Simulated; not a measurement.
# Rh3Gd, a composed functional: a self-consistent calculation at fixed positions

Program: an electronic-structure code (development build), plane waves with its own PAW datasets. The cell is a known structure type with other elements put in, at an estimated volume. It was generated, and needn't be a real material.

## Input

Lengths are in Å, energies in eV and positions fractional. Keys for the starting density, mixing and convergence are left out.

```yaml
crystal:
  lattice:
    - [4.26183567, 0.0, 0.0]
    - [0.0, 4.26183567, 0.0]
    - [0.0, 0.0, 4.26183567]
  atoms:
    - { symbol: Rh, position: [0.0, 0.5, 0.5], spin: 1.0 }
    - { symbol: Rh, position: [0.5, 0.0, 0.5], spin: -1.0 }
    - { symbol: Rh, position: [0.5, 0.5, 0.0], spin: 1.0 }
    - { symbol: Gd, position: [0.0, 0.0, 0.0], spin: -7.0 }
kpoints:
  mp_grid: { grid: [3, 3, 3], shift: [0, 0, 0] }
magnetization:
  spin_polarized: true
scf:
  occupations: { method: fermi_dirac, width: 0.0135 }
hamiltonian:
  pseudopotentials: { kind: paw }
  xc: { preset: r2scan0, exx: 0.322 }
basis:
  ecutwfc: 500
```

## Result

The hybrid ran on the mesh above. Its free energy and density were then corrected to a 4×4×4 mesh, by adding the change that an r2SCAN run showed between the two meshes.

- Free energy: -28584.7402 eV per cell, -7146.1850 eV per atom (its zero depends on the PAW datasets)
- Valence electrons: 69
- Spin: collinear
- Total spin moment of the cell: about -5.1 μB

Electrons near each atom are the smooth valence density's integral over a sphere (radii in Å: Rh 1.40, Gd 1.40). The spheres may overlap, only waves up to 11 Å⁻¹ are summed, and the values aren't ionic charges. The spin moments are the program's own, from other spheres that don't overlap.

| Atom | Electrons | Spin moment, μB |
|---|---|---|
| Rh 1 | 15.97 | 1.40 |
| Rh 2 | 16.08 | 0.97 |
| Rh 3 | 16.07 | 0.99 |
| Gd 4 | 15.70 | -7.31 |

Long-wave Fourier components of the smooth valence density, as the integral over the cell of the density times exp(-iG·r), in electrons:

| h k l | d, Å | Re | Im |
|---|---|---|---|
| 0 0 1 | 4.262 | -0.19 | 0.00 |
| 0 1 0 | 4.262 | -0.19 | 0.00 |
| 1 0 0 | 4.262 | -0.30 | 0.00 |
| 0 1 1 | 3.014 | -0.42 | 0.00 |
| 0 1 -1 | 3.014 | -0.42 | 0.00 |
| 1 0 1 | 3.014 | -0.30 | 0.00 |
| 1 0 -1 | 3.014 | -0.29 | 0.00 |
| 1 1 0 | 3.014 | -0.30 | 0.00 |
| 1 -1 0 | 3.014 | -0.30 | 0.00 |
| 1 1 1 | 2.461 | 34.9 | 0.00 |
| 1 1 -1 | 2.461 | 34.9 | 0.00 |
| 1 -1 1 | 2.461 | 34.9 | 0.00 |
| 1 -1 -1 | 2.461 | 34.9 | 0.00 |
| 0 0 2 | 2.131 | 29.0 | 0.00 |

A later search on this cell and these settings reached a lower state, so the state above isn't the ground state. The atoms' spin moments are those before the correction to the finer mesh.
